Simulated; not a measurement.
# Sc2Co4Si4, a composed functional: a self-consistent calculation at fixed positions

Program: an electronic-structure code (development build), plane waves with its own PAW datasets. The cell is a known structure type with other elements put in, then strained and with its atoms displaced. It was generated, and needn't be a real material.

## Input

Lengths are in Å, energies in eV and positions fractional. Keys for the starting density, mixing and convergence are left out.

```yaml
crystal:
  lattice:
    - [3.861033, 0.00613, -0.024583]
    - [0.00613, 3.8402, -0.015195]
    - [-0.059002, -0.036471, 9.234652]
  atoms:
    - { symbol: Sc, position: [0.258517, 0.207087, 0.74154] }
    - { symbol: Sc, position: [0.785788, 0.735583, 0.255638] }
    - { symbol: Co, position: [0.216665, 0.242979, 0.367941] }
    - { symbol: Co, position: [0.756359, 0.683907, 0.630404] }
    - { symbol: Si, position: [0.762754, 0.254955, 0.505141] }
    - { symbol: Si, position: [0.269368, 0.72808, 0.483967] }
    - { symbol: Si, position: [0.299062, 0.26249, 0.144522] }
    - { symbol: Si, position: [0.729516, 0.785165, 0.856765] }
    - { symbol: Co, position: [0.756463, 0.244278, 0.004786] }
    - { symbol: Co, position: [0.206696, 0.765625, 0.000393] }
kpoints:
  mp_grid: { grid: [5, 5, 2], shift: [0.5, 0.0, 0.5] }
magnetization:
  spin_polarized: false
scf:
  occupations: { method: fermi_dirac }
  lower_state_search: "off"
hamiltonian:
  pseudopotentials: { kind: paw }
  xc:
    exchange: { pbe: { weight: 1.0, kappa: 0.651, mu: 0.2781 } }
    correlation: pbe
basis:
  ecutwfc: 420
```

## Result

- Free energy: -27453.2870 eV per cell, -2745.3287 eV per atom (its zero depends on the PAW datasets)
- Energy extrapolated to zero smearing: -27453.1817 eV per cell
- Valence electrons: 106
- k-points at the start of the run: 25
- Spin: not polarised

Electrons near each atom are the smooth valence density's integral over a sphere (radii in Å: Sc 1.40, Co 1.39, Si 1.40). The spheres may overlap, only waves up to 11 Å⁻¹ are summed, and the values aren't ionic charges.

| Atom | Electrons |
|---|---|
| Sc 1 | 9.55 |
| Sc 2 | 9.62 |
| Co 3 | 17.64 |
| Co 4 | 17.53 |
| Si 5 | 4.17 |
| Si 6 | 3.95 |
| Si 7 | 4.04 |
| Si 8 | 3.98 |
| Co 9 | 17.05 |
| Co 10 | 17.01 |

Long-wave Fourier components of the smooth valence density, as its integral over the cell times exp(-iG·r), in electrons:

| h k l | d, Å | Re | Im |
|---|---|---|---|
| 0 0 1 | 9.234 | 6.98 | -0.92 |
| 0 0 2 | 4.617 | 14.1 | -0.96 |
| 1 0 0 | 3.861 | 8.28 | 0.72 |
| 0 1 0 | 3.840 | -1.92 | -1.07 |
| 1 0 -1 | 3.578 | 9.61 | 3.89 |
| 0 1 -1 | 3.556 | 13.5 | 2.28 |
| 1 0 1 | 3.546 | -6.58 | -3.15 |
| 0 1 1 | 3.536 | -2.30 | -0.76 |
| 0 0 3 | 3.078 | 43.1 | -1.11 |
| 1 0 -2 | 2.981 | -20.2 | -1.57 |
| 0 1 -2 | 2.964 | -19.3 | -5.65 |
| 1 0 2 | 2.943 | 25.3 | 3.21 |
| 0 1 2 | 2.941 | 20.6 | 5.77 |
| 1 1 0 | 2.727 | -10.3 | -5.58 |

This state isn't known to be the ground state.
